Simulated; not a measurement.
# Cr2B2Zr, a composed functional: a self-consistent calculation at fixed positions

Program: an electronic-structure code (development build), plane waves with its own PAW datasets. The cell is a known structure type with other elements put in, then strained and with its atoms displaced. It was generated, and needn't be a real material.

## Input

Lengths are in Å, energies in eV and positions fractional. Keys for the starting density, mixing and convergence are left out.

```yaml
crystal:
  lattice:
    - [-0.013759, 3.39976, 0.0718]
    - [3.370978, -0.013759, 0.019574]
    - [1.652458, 1.597076, -4.386184]
  atoms:
    - { symbol: Cr, position: [0.77449, 0.235363, 0.500609], spin: 3.0 }
    - { symbol: Cr, position: [0.250216, 0.756579, 0.495394], spin: 3.0 }
    - { symbol: B, position: [0.405992, 0.386108, 0.235117] }
    - { symbol: B, position: [0.631074, 0.631023, 0.748344] }
    - { symbol: Zr, position: [0.008939, 0.99073, 0.013168] }
kpoints:
  mp_grid: { grid: [6, 6, 4], shift: [0, 0, 0] }
magnetization:
  spin_polarized: true
scf:
  occupations: { method: cold, width: 0.0104 }
hamiltonian:
  pseudopotentials: { kind: paw }
  xc: { preset: r2scan0, exx: 0.196 }
basis:
  ecutwfc: 500
```

## Result

- Free energy: -11269.6263 eV per cell, -2253.9253 eV per atom (its zero depends on the PAW datasets)
- Energy extrapolated to zero smearing: -11269.6263 eV per cell
- Valence electrons: 46
- k-points at the start of the run: 76
- Spin: collinear
- Total spin moment of the cell: about 0.0 μB

Electrons near each atom are the smooth valence density's integral over a sphere (radii in Å: Cr 1.40, B 1.15, Zr 1.40). The spheres may overlap, only waves up to 11 Å⁻¹ are summed, and the values aren't ionic charges. The spin moments are the program's own, from other spheres that don't overlap.

| Atom | Electrons | Spin moment, μB |
|---|---|---|
| Cr 1 | 14.75 | -1.35 |
| Cr 2 | 14.74 | 1.36 |
| B 3 | 3.33 | -0.01 |
| B 4 | 3.36 | 0.01 |
| Zr 5 | 10.30 | -0.01 |

Long-wave Fourier components of the smooth valence density, as its integral over the cell times exp(-iG·r), in electrons:

| h k l | d, Å | Re | Im |
|---|---|---|---|
| 0 0 1 | 4.429 | -14.4 | -0.99 |
| 1 0 0 | 3.218 | 5.51 | -0.19 |
| 0 1 0 | 3.163 | 5.37 | 0.53 |
| 0 1 1 | 3.138 | 3.02 | -0.18 |
| 1 0 1 | 3.127 | 2.28 | -0.62 |
| 1 -1 0 | 2.403 | -9.40 | 1.00 |
| 1 1 1 | 2.383 | -9.62 | 0.05 |
| 1 0 -1 | 2.277 | 4.14 | -0.01 |
| 0 1 -1 | 2.234 | 3.66 | 0.39 |
| 0 0 2 | 2.214 | 16.7 | -0.43 |
| 0 1 2 | 2.208 | 5.29 | -0.32 |
| 1 0 2 | 2.183 | 6.25 | -0.89 |
| 1 1 0 | 2.133 | 17.6 | -0.75 |
| 1 -1 -1 | 2.132 | 17.5 | -1.74 |

This state isn't known to be the ground state.
